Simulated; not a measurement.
# Mn2Si2Th, a composed functional: a self-consistent calculation at fixed positions

Program: an electronic-structure code (development build), plane waves with its own PAW datasets. The cell is a known structure type with other elements put in, then strained and with its atoms displaced. It was generated, and needn't be a real material.

## Input

Lengths are in Å, energies in eV and positions fractional. Keys for the starting density, mixing and convergence are left out.

```yaml
crystal:
  lattice:
    - [-0.013835, 4.101632, 0.068192]
    - [4.137497, -0.013835, 0.006918]
    - [2.05336, 1.960404, -5.10252]
  atoms:
    - { symbol: Mn, position: [0.755151, 0.254963, 0.500121] }
    - { symbol: Mn, position: [0.242776, 0.764452, 0.487734] }
    - { symbol: Si, position: [0.360669, 0.372318, 0.25982] }
    - { symbol: Si, position: [0.612786, 0.625955, 0.740772] }
    - { symbol: Th, position: [0.998238, 0.007132, 0.995706] }
kpoints:
  mp_grid: { grid: [5, 5, 4], shift: [0.5, 0.5, 0.5] }
magnetization:
  spin_polarized: false
scf:
  occupations: { method: cold, width: 0.0428 }
  lower_state_search: "off"
hamiltonian:
  pseudopotentials: { kind: paw }
  xc: { exchange: r2scan, correlation: pbe }
basis:
  ecutwfc: 500
```

## Result

- Free energy: -22328.7853 eV per cell, -4465.7571 eV per atom (its zero depends on the PAW datasets)
- Energy extrapolated to zero smearing: -22328.7849 eV per cell
- Valence electrons: 50
- k-points at the start of the run: 50
- Spin: not polarised

Electrons near each atom are the smooth valence density's integral over a sphere (radii in Å: Mn 1.40, Si 1.40, Th 1.40). The spheres may overlap, only waves up to 11 Å⁻¹ are summed, and the values aren't ionic charges.

| Atom | Electrons |
|---|---|
| Mn 1 | 14.74 |
| Mn 2 | 14.75 |
| Si 3 | 3.74 |
| Si 4 | 3.68 |
| Th 5 | 8.46 |

Long-wave Fourier components of the smooth valence density, as its integral over the cell times exp(-iG·r), in electrons:

| h k l | d, Å | Re | Im |
|---|---|---|---|
| 0 0 1 | 5.138 | -18.8 | -0.79 |
| 1 0 0 | 3.852 | 4.03 | -0.16 |
| 0 1 0 | 3.843 | 3.82 | -0.32 |
| 0 1 1 | 3.833 | 3.43 | -0.12 |
| 1 0 1 | 3.766 | 1.30 | -0.08 |
| 1 -1 0 | 2.922 | -14.9 | -1.02 |
| 1 1 1 | 2.902 | -14.9 | 0.50 |
| 1 0 -1 | 2.672 | 4.00 | 0.06 |
| 0 1 -1 | 2.643 | 2.54 | -0.05 |
| 0 1 2 | 2.634 | 2.93 | 0.02 |
| 1 0 2 | 2.587 | 5.81 | 0.44 |
| 0 0 2 | 2.569 | 19.7 | 1.57 |
| 1 -1 -1 | 2.563 | 21.1 | 0.61 |
| 1 1 0 | 2.555 | 21.1 | -1.11 |

This state isn't known to be the ground state.
